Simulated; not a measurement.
# I2O4Sr2Bi2, PBE: a self-consistent calculation at fixed positions

Program: an electronic-structure code (development build), plane waves with its own PAW datasets. The cell is strained, with displaced atoms. It was generated, and needn't be a real material.

## Input

Lengths are in Å, energies in eV and positions fractional. Keys for the starting density, mixing and convergence are left out.

```yaml
crystal:
  lattice:
    - [5.97922, -0.114908, 0.089686]
    - [3.122029, -6.772764, 0.139916]
    - [-0.087609, 0.08059, -5.789603]
  atoms:
    - { symbol: I, position: [0.744915, 0.512183, 0.727324] }
    - { symbol: I, position: [0.273939, 0.466385, 0.222328] }
    - { symbol: O, position: [0.243262, 0.985556, 0.992558] }
    - { symbol: O, position: [0.770244, 0.996807, 0.539891] }
    - { symbol: O, position: [0.712067, 0.00574, 0.006246] }
    - { symbol: O, position: [0.226083, 0.018209, 0.492207] }
    - { symbol: Sr, position: [0.38548, 0.20031, 0.736873] }
    - { symbol: Sr, position: [0.58601, 0.809545, 0.253207] }
    - { symbol: Bi, position: [0.035177, 0.906914, 0.78476] }
    - { symbol: Bi, position: [0.928462, 0.126611, 0.259122] }
kpoints:
  mp_grid: { grid: [4, 3, 3], shift: [0.0, 0.5, 0.5] }
magnetization:
  spin_polarized: false
scf:
  occupations: { method: fermi_dirac }
  lower_state_search: "off"
hamiltonian:
  pseudopotentials: { kind: paw }
  xc: pbe
basis:
  ecutwfc: 420
```

## Result

- Free energy: -49183.0305 eV per cell, -4918.3031 eV per atom (its zero depends on the PAW datasets)
- Energy extrapolated to zero smearing: -49183.0305 eV per cell
- Valence electrons: 108
- k-points at the start of the run: 19
- Spin: not polarised

Electrons near each atom are the smooth valence density's integral over a sphere (radii in Å: I 1.40, O 0.95, Sr 1.40, Bi 1.40). The spheres may overlap, only waves up to 11 Å⁻¹ are summed, and the values aren't ionic charges.

| Atom | Electrons |
|---|---|
| I 1 | 15.14 |
| I 2 | 15.14 |
| O 3 | 5.75 |
| O 4 | 5.72 |
| O 5 | 5.66 |
| O 6 | 5.70 |
| Sr 7 | 8.12 |
| Sr 8 | 8.07 |
| Bi 9 | 13.19 |
| Bi 10 | 12.79 |

Long-wave Fourier components of the smooth valence density, as its integral over the cell times exp(-iG·r), in electrons:

| h k l | d, Å | Re | Im |
|---|---|---|---|
| 0 1 0 | 6.710 | 18.1 | -4.46 |
| 0 0 1 | 5.786 | 1.75 | 1.02 |
| 1 1 0 | 5.537 | 8.73 | -0.55 |
| 1 0 0 | 5.381 | 7.93 | 1.41 |
| 0 1 -1 | 4.442 | 5.94 | 0.65 |
| 0 1 1 | 4.324 | -3.78 | 3.86 |
| 1 1 -1 | 4.079 | -8.91 | 5.19 |
| 1 0 -1 | 3.971 | 11.2 | -7.19 |
| 1 1 1 | 3.926 | 10.5 | 4.59 |
| 1 0 1 | 3.910 | -12.4 | -1.46 |
| 1 2 0 | 3.648 | 16.9 | -0.34 |
| 1 -1 0 | 3.517 | 17.8 | 1.59 |
| 0 2 0 | 3.355 | 35.1 | 2.34 |
| 1 2 -1 | 3.143 | 46.3 | -1.11 |

This state isn't known to be the ground state.
